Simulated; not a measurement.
# WSr2O6Co, r2SCAN: a self-consistent calculation at fixed positions

Program: an electronic-structure code (development build), plane waves with its own PAW datasets. The cell is strained, with displaced atoms. It was generated, and needn't be a real material.

## Input

Lengths are in Å, energies in eV and positions fractional. Keys for the starting density, mixing and convergence are left out.

```yaml
crystal:
  lattice:
    - [0.069182, 4.032526, 3.89233]
    - [3.93858, 0.106927, 3.854585]
    - [3.944303, 4.000505, 0.101203]
  atoms:
    - { symbol: W, position: [0.99067, 0.005591, 0.001844], spin: 1.0 }
    - { symbol: Sr, position: [0.251062, 0.251838, 0.248455] }
    - { symbol: Sr, position: [0.752122, 0.744501, 0.752498] }
    - { symbol: O, position: [0.741389, 0.250931, 0.251655] }
    - { symbol: O, position: [0.253021, 0.748092, 0.249087] }
    - { symbol: O, position: [0.251876, 0.751639, 0.751232] }
    - { symbol: O, position: [0.745443, 0.24666, 0.753705] }
    - { symbol: O, position: [0.254638, 0.253066, 0.748871] }
    - { symbol: O, position: [0.747887, 0.750318, 0.25333] }
    - { symbol: Co, position: [0.501837, 0.495532, 0.502178], spin: 3.0 }
kpoints:
  mp_grid: { grid: [4, 4, 4], shift: [0.0, 0.0, 0.0] }
magnetization:
  spin_polarized: true
scf:
  occupations: { method: fermi_dirac }
hamiltonian:
  pseudopotentials: { kind: paw }
  xc: r2scan
basis:
  ecutwfc: 500
```

## Result

- Free energy: -26060.4376 eV per cell, -2606.0438 eV per atom (its zero depends on the PAW datasets)
- Energy extrapolated to zero smearing: -26060.4201 eV per cell
- Valence electrons: 87
- k-points at the start of the run: 36
- Spin: collinear
- Total spin moment of the cell: about 3.0 μB

Electrons near each atom are the smooth valence density's integral over a sphere (radii in Å: W 1.40, Sr 1.40, O 0.95, Co 1.39). The spheres may overlap, only waves up to 11 Å⁻¹ are summed, and the values aren't ionic charges. The spin moments are the program's own, from other spheres that don't overlap.

| Atom | Electrons | Spin moment, μB |
|---|---|---|
| W 1 | 13.26 | -0.04 |
| Sr 2 | 8.04 | 0.00 |
| Sr 3 | 8.04 | 0.00 |
| O 4 | 5.81 | 0.06 |
| O 5 | 5.77 | 0.06 |
| O 6 | 5.79 | 0.06 |
| O 7 | 5.80 | 0.06 |
| O 8 | 5.81 | 0.07 |
| O 9 | 5.83 | 0.06 |
| Co 10 | 17.49 | 2.54 |

Long-wave Fourier components of the smooth valence density, as the integral over the cell of the density times exp(-iG·r), in electrons:

| h k l | d, Å | Re | Im |
|---|---|---|---|
| 1 1 1 | 4.606 | -4.35 | 0.06 |
| 1 0 0 | 4.499 | -5.34 | 0.68 |
| 0 0 1 | 4.448 | -4.39 | 0.09 |
| 0 1 0 | 4.442 | -4.88 | -0.72 |
| 1 0 1 | 3.961 | 21.1 | 0.25 |
| 0 1 1 | 3.906 | 21.1 | -0.25 |
| 1 1 0 | 3.821 | 21.0 | 0.96 |
| 1 1 2 | 2.807 | 18.5 | -0.44 |
| 2 1 1 | 2.800 | 18.4 | 0.62 |
| 1 -1 0 | 2.756 | 18.0 | -0.17 |
| 1 2 1 | 2.753 | 18.1 | 0.90 |
| 1 0 -1 | 2.710 | 17.8 | 0.28 |
| 0 1 -1 | 2.702 | 17.7 | 0.29 |
| 2 1 2 | 2.418 | -5.08 | 0.60 |

This state isn't known to be the ground state.
